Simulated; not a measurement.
# InKRb2F6, r2SCAN: a self-consistent calculation at fixed positions

Program: an electronic-structure code (development build), plane waves with its own PAW datasets. The cell is a slab in vacuum. It was generated, and needn't be a real material.

## Input

Lengths are in Å, energies in eV and positions fractional. Keys for the starting density, mixing and convergence are left out.

```yaml
crystal:
  lattice:
    - [6.624823, 0.0, 0.0]
    - [3.436983, 5.546171, 0.0]
    - [0.0, 0.0, 21.04707796]
  atoms:
    - { symbol: In, position: [0.117678, 0.139485, 0.46866202] }
    - { symbol: K, position: [0.784875, 0.843114, 0.59614346] }
    - { symbol: Rb, position: [0.441604, 0.48786, 0.53501007] }
    - { symbol: Rb, position: [0.774733, 0.810098, 0.40385654] }
    - { symbol: F, position: [0.954732, 0.460065, 0.52736657] }
    - { symbol: F, position: [0.273441, 0.833238, 0.41019108] }
    - { symbol: F, position: [0.418227, 0.010122, 0.52690738] }
    - { symbol: F, position: [0.811051, 0.292216, 0.41016845] }
    - { symbol: F, position: [0.270912, 0.279976, 0.40972458] }
    - { symbol: F, position: [0.964412, 0.003375, 0.52713588] }
kpoints:
  mp_grid: { grid: [3, 3, 1], shift: [0.0, 0.5, 0.0] }
magnetization:
  spin_polarized: false
scf:
  occupations: { method: fermi_dirac }
  lower_state_search: "off"
hamiltonian:
  pseudopotentials: { kind: paw }
  xc: r2scan
efield:
  axis: 3
  dipole_correction: true
basis:
  ecutwfc: 500
```

## Result

- Free energy: -18578.1261 eV per cell, -1857.8126 eV per atom (its zero depends on the PAW datasets)
- Energy extrapolated to zero smearing: -18578.1253 eV per cell
- Valence electrons: 82
- k-points at the start of the run: 5
- Spin: not polarised

Electrons near each atom are the smooth valence density's integral over a sphere (radii in Å: In 1.40, K 1.40, Rb 1.40, F 0.96). The spheres may overlap, only waves up to 11 Å⁻¹ are summed, and the values aren't ionic charges.

| Atom | Electrons |
|---|---|
| In 1 | 11.56 |
| K 2 | 7.86 |
| Rb 3 | 7.42 |
| Rb 4 | 7.43 |
| F 5 | 6.71 |
| F 6 | 6.69 |
| F 7 | 6.73 |
| F 8 | 6.69 |
| F 9 | 6.70 |
| F 10 | 6.74 |

Long-wave Fourier components of the smooth valence density, as its integral over the cell times exp(-iG·r), in electrons:

| h k l | d, Å | Re | Im |
|---|---|---|---|
| 0 0 1 | 21.047 | -74.1 | -8.57 |
| 0 0 2 | 10.524 | 53.4 | 13.2 |
| 0 0 3 | 7.016 | -27.1 | -11.8 |
| 1 1 0 | 5.744 | -6.22 | -10.2 |
| 1 0 0 | 5.631 | 11.9 | -2.85 |
| 0 1 0 | 5.546 | 13.6 | -5.89 |
| 1 1 1 | 5.541 | -1.06 | 9.15 |
| 1 1 -1 | 5.541 | 11.0 | 11.8 |
| 1 0 1 | 5.440 | -16.0 | 2.31 |
| 1 0 -1 | 5.440 | -6.24 | 5.55 |
| 0 1 1 | 5.363 | -17.1 | 5.78 |
| 0 1 -1 | 5.363 | -7.48 | 7.53 |
| 0 0 4 | 5.262 | 3.89 | 4.50 |
| 1 1 2 | 5.042 | 8.44 | -8.81 |

This state isn't known to be the ground state.
